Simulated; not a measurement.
# F12Cd2Pd2, a composed functional: a self-consistent calculation at fixed positions

Program: an electronic-structure code (development build), plane waves with its own PAW datasets. The cell is a slab in vacuum. It was generated, and needn't be a real material.

## Input

Lengths are in Å, energies in eV and positions fractional. Keys for the starting density, mixing and convergence are left out.

```yaml
crystal:
  lattice:
    - [5.170067, 0.0, 0.0]
    - [-2.673901, 4.530675, 0.0]
    - [0.0, 0.0, 25.79960901]
  atoms:
    - { symbol: F, position: [0.972262, 0.359295, 0.47023624] }
    - { symbol: F, position: [0.619755, 0.699618, 0.67053764] }
    - { symbol: F, position: [0.620757, 0.710825, 0.47514152] }
    - { symbol: F, position: [0.269621, 0.999972, 0.66780808] }
    - { symbol: F, position: [0.293962, 0.029626, 0.47726721] }
    - { symbol: F, position: [0.964099, 0.356656, 0.66259829] }
    - { symbol: F, position: [0.60485, 0.040773, 0.37640341] }
    - { symbol: F, position: [0.291003, 0.371086, 0.5722335] }
    - { symbol: F, position: [0.959289, 0.709914, 0.37807896] }
    - { symbol: F, position: [0.635514, 0.014083, 0.56988715] }
    - { symbol: F, position: [0.303621, 0.359807, 0.37425492] }
    - { symbol: F, position: [0.999305, 0.690914, 0.56989892] }
    - { symbol: Cd, position: [0.273572, 0.71221, 0.42964358] }
    - { symbol: Cd, position: [0.996062, 0.080796, 0.62256758] }
    - { symbol: Pd, position: [0.974826, 0.06038, 0.32946236] }
    - { symbol: Pd, position: [0.627111, 0.375389, 0.51937728] }
kpoints:
  mp_grid: { grid: [4, 4, 1], shift: [0.0, 0.5, 0.0] }
magnetization:
  spin_polarized: false
scf:
  occupations: { method: fermi_dirac }
  lower_state_search: "off"
hamiltonian:
  pseudopotentials: { kind: paw }
  xc: { exchange: slater, correlation: lda }
efield:
  axis: 3
  dipole_correction: true
basis:
  ecutwfc: 420
```

## Result

- Free energy: -39428.5241 eV per cell, -2464.2828 eV per atom (its zero depends on the PAW datasets)
- Energy extrapolated to zero smearing: -39428.1960 eV per cell
- Valence electrons: 160
- k-points at the start of the run: 8
- Spin: not polarised

Electrons near each atom are the smooth valence density's integral over a sphere (radii in Å: F 0.96, Cd 1.40, Pd 1.40). The spheres may overlap, only waves up to 11 Å⁻¹ are summed, and the values aren't ionic charges.

| Atom | Electrons |
|---|---|
| F 1 | 6.60 |
| F 2 | 6.38 |
| F 3 | 6.57 |
| F 4 | 6.46 |
| F 5 | 6.63 |
| F 6 | 6.56 |
| F 7 | 6.57 |
| F 8 | 6.58 |
| F 9 | 6.59 |
| F 10 | 6.51 |
| F 11 | 6.57 |
| F 12 | 6.49 |
| Cd 13 | 18.93 |
| Cd 14 | 19.08 |
| Pd 15 | 16.85 |
| Pd 16 | 16.73 |

Long-wave Fourier components of the smooth valence density, as its integral over the cell times exp(-iG·r), in electrons:

| h k l | d, Å | Re | Im |
|---|---|---|---|
| 0 0 1 | 25.800 | -123 | 0.98 |
| 0 0 2 | 12.900 | 43.0 | -0.41 |
| 0 0 3 | 8.600 | 20.9 | -2.06 |
| 0 0 4 | 6.450 | -32.0 | 4.88 |
| 0 0 5 | 5.160 | 4.57 | -5.70 |
| 0 1 0 | 4.531 | 14.9 | -5.95 |
| 1 -1 0 | 4.528 | 9.65 | 9.22 |
| 0 1 1 | 4.462 | 2.94 | 1.41 |
| 0 1 -1 | 4.462 | -11.0 | 4.46 |
| 1 -1 1 | 4.460 | 2.45 | 2.22 |
| 1 -1 -1 | 4.460 | -3.72 | -7.24 |
| 1 0 0 | 4.452 | 18.2 | -6.18 |
| 1 0 1 | 4.388 | -12.4 | 5.27 |
| 1 0 -1 | 4.388 | -1.09 | 5.48 |

This state isn't known to be the ground state.
